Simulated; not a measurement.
# Y2Ga2O7, a composed functional: a self-consistent calculation at fixed positions

Program: an electronic-structure code (development build), plane waves with its own PAW datasets. The cell is a known structure type with other elements put in, then strained and with its atoms displaced. It was generated, and needn't be a real material.

## Input

Lengths are in Å, energies in eV and positions fractional. Keys for the starting density, mixing and convergence are left out.

```yaml
crystal:
  lattice:
    - [3.47523, 4.513196, -0.00961]
    - [3.511919, -4.541323, -0.00844]
    - [0.987545, -0.003323, -4.661721]
  atoms:
    - { symbol: "Y", position: [0.312307, 0.698211, 0.992384] }
    - { symbol: "Y", position: [0.696461, 0.303422, 0.006588] }
    - { symbol: Ga, position: [0.220804, 0.22, 0.591538] }
    - { symbol: Ga, position: [0.781737, 0.779256, 0.410913] }
    - { symbol: O, position: [0.995536, 0.002109, 0.499259] }
    - { symbol: O, position: [0.373857, 0.373287, 0.285273] }
    - { symbol: O, position: [0.617046, 0.622121, 0.71076] }
    - { symbol: O, position: [0.387099, 0.085102, 0.776501] }
    - { symbol: O, position: [0.913461, 0.61035, 0.226578] }
    - { symbol: O, position: [0.611697, 0.913763, 0.223046] }
    - { symbol: O, position: [0.092058, 0.388367, 0.774627] }
kpoints:
  mp_grid: { grid: [4, 4, 4], shift: [0.0, 0.0, 0.0] }
magnetization:
  spin_polarized: false
scf:
  occupations: { method: fermi_dirac }
  lower_state_search: "off"
hamiltonian:
  pseudopotentials: { kind: paw }
  xc: { exchange: { rpw86: 0.61, pbe: 0.39 }, correlation: lda }
total_charge: -2
basis:
  ecutwfc: 420
```

## Result

- Free energy: -19545.5261 eV per cell, -1776.8660 eV per atom (its zero depends on the PAW datasets)
- Energy extrapolated to zero smearing: -19545.5261 eV per cell
- Valence electrons: 92
- k-points at the start of the run: 36
- Spin: not polarised

Electrons near each atom are the smooth valence density's integral over a sphere (radii in Å: Y 1.40, Ga 1.40, O 0.95). The spheres may overlap, only waves up to 11 Å⁻¹ are summed, and the values aren't ionic charges.

| Atom | Electrons |
|---|---|
| Y 1 | 9.08 |
| Y 2 | 9.04 |
| Ga 3 | 16.02 |
| Ga 4 | 15.96 |
| O 5 | 6.04 |
| O 6 | 5.99 |
| O 7 | 5.99 |
| O 8 | 5.96 |
| O 9 | 5.95 |
| O 10 | 5.95 |
| O 11 | 5.97 |

Long-wave Fourier components of the smooth valence density, as its integral over the cell times exp(-iG·r), in electrons:

| h k l | d, Å | Re | Im |
|---|---|---|---|
| 0 1 0 | 5.474 | -2.59 | -0.16 |
| 1 0 0 | 5.433 | -3.18 | -0.16 |
| 0 0 1 | 4.659 | -7.45 | 0.12 |
| 1 -1 0 | 4.527 | 19.5 | 0.50 |
| 0 1 1 | 3.885 | 4.05 | -0.09 |
| 1 0 1 | 3.870 | 4.78 | -0.53 |
| 1 1 0 | 3.416 | -20.4 | -0.14 |
| 0 1 -1 | 3.286 | -23.6 | -0.06 |
| 1 0 -1 | 3.277 | -25.6 | 0.19 |
| 1 -1 1 | 3.247 | -33.3 | 0.42 |
| 1 -1 -1 | 3.246 | -32.1 | -0.06 |
| 1 1 1 | 3.080 | 33.0 | -0.15 |
| 1 -2 0 | 2.769 | 8.16 | 0.13 |
| 2 -1 0 | 2.753 | 8.57 | -0.53 |

This state isn't known to be the ground state.
